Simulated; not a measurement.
# Ga7Co7, PBE: a self-consistent calculation at fixed positions

Program: an electronic-structure code (development build), plane waves with its own PAW datasets. The cell is a slab in vacuum. It was generated, and needn't be a real material.

## Input

Lengths are in Å, energies in eV and positions fractional. Keys for the starting density, mixing and convergence are left out.

```yaml
crystal:
  lattice:
    - [2.989749, 0.0, 0.0]
    - [0.08715, 2.936743, 0.0]
    - [0.0, 0.0, 28.715592]
  atoms:
    - { symbol: Ga, position: [0.479552, 0.490221, 0.080058] }
    - { symbol: Ga, position: [0.453651, 0.460451, 0.180774] }
    - { symbol: Ga, position: [0.437267, 0.462428, 0.285657] }
    - { symbol: Ga, position: [0.436245, 0.446551, 0.390489] }
    - { symbol: Ga, position: [0.41642, 0.404931, 0.494573] }
    - { symbol: Ga, position: [0.393606, 0.406855, 0.598605] }
    - { symbol: Ga, position: [0.374425, 0.390959, 0.701638] }
    - { symbol: Co, position: [0.99892, 0.978391, 0.0254] }
    - { symbol: Co, position: [0.966511, 0.967861, 0.128138] }
    - { symbol: Co, position: [0.957137, 0.967282, 0.234151] }
    - { symbol: Co, position: [0.94741, 0.946104, 0.33899] }
    - { symbol: Co, position: [0.916994, 0.942047, 0.441841] }
    - { symbol: Co, position: [0.896221, 0.910385, 0.547521] }
    - { symbol: Co, position: [0.889257, 0.909043, 0.651875] }
kpoints:
  mp_grid: { grid: [6, 6, 1], shift: [0.5, 0.5, 0.0] }
magnetization:
  spin_polarized: false
scf:
  occupations: { method: fermi_dirac }
  lower_state_search: "off"
hamiltonian:
  pseudopotentials: { kind: paw }
  xc: pbe
basis:
  ecutwfc: 420
```

## Result

- Free energy: -62364.3701 eV per cell, -4454.5979 eV per atom (its zero depends on the PAW datasets)
- Energy extrapolated to zero smearing: -62364.1306 eV per cell
- Valence electrons: 210
- k-points at the start of the run: 18
- Spin: not polarised

Electrons near each atom are the smooth valence density's integral over a sphere (radii in Å: Ga 1.40, Co 1.39). The spheres may overlap, only waves up to 11 Å⁻¹ are summed, and the values aren't ionic charges.

| Atom | Electrons |
|---|---|
| Ga 1 | 12.36 |
| Ga 2 | 12.33 |
| Ga 3 | 12.37 |
| Ga 4 | 12.40 |
| Ga 5 | 12.34 |
| Ga 6 | 12.36 |
| Ga 7 | 12.03 |
| Co 8 | 16.27 |
| Co 9 | 16.88 |
| Co 10 | 16.84 |
| Co 11 | 16.84 |
| Co 12 | 16.85 |
| Co 13 | 16.84 |
| Co 14 | 16.82 |

Long-wave Fourier components of the smooth valence density, as its integral over the cell times exp(-iG·r), in electrons:

| h k l | d, Å | Re | Im |
|---|---|---|---|
| 0 0 1 | 28.716 | -44.0 | -52.7 |
| 0 0 2 | 14.358 | 8.27 | -45.2 |
| 0 0 3 | 9.572 | 15.2 | -9.10 |
| 0 0 4 | 7.179 | -7.30 | -1.99 |
| 0 0 5 | 5.743 | -5.65 | -15.9 |
| 0 0 6 | 4.786 | 7.60 | -11.3 |
| 0 0 7 | 4.102 | 5.48 | 3.80 |
| 0 0 8 | 3.589 | -3.04 | -5.48 |
| 0 0 9 | 3.191 | 19.1 | -15.3 |
| 1 0 0 | 2.988 | 23.9 | 4.87 |
| 1 0 1 | 2.972 | 5.40 | -15.8 |
| 1 0 -1 | 2.972 | -0.08 | 5.04 |
| 0 1 0 | 2.937 | 24.6 | 5.31 |
| 1 0 2 | 2.926 | 9.83 | 2.37 |

This state isn't known to be the ground state.
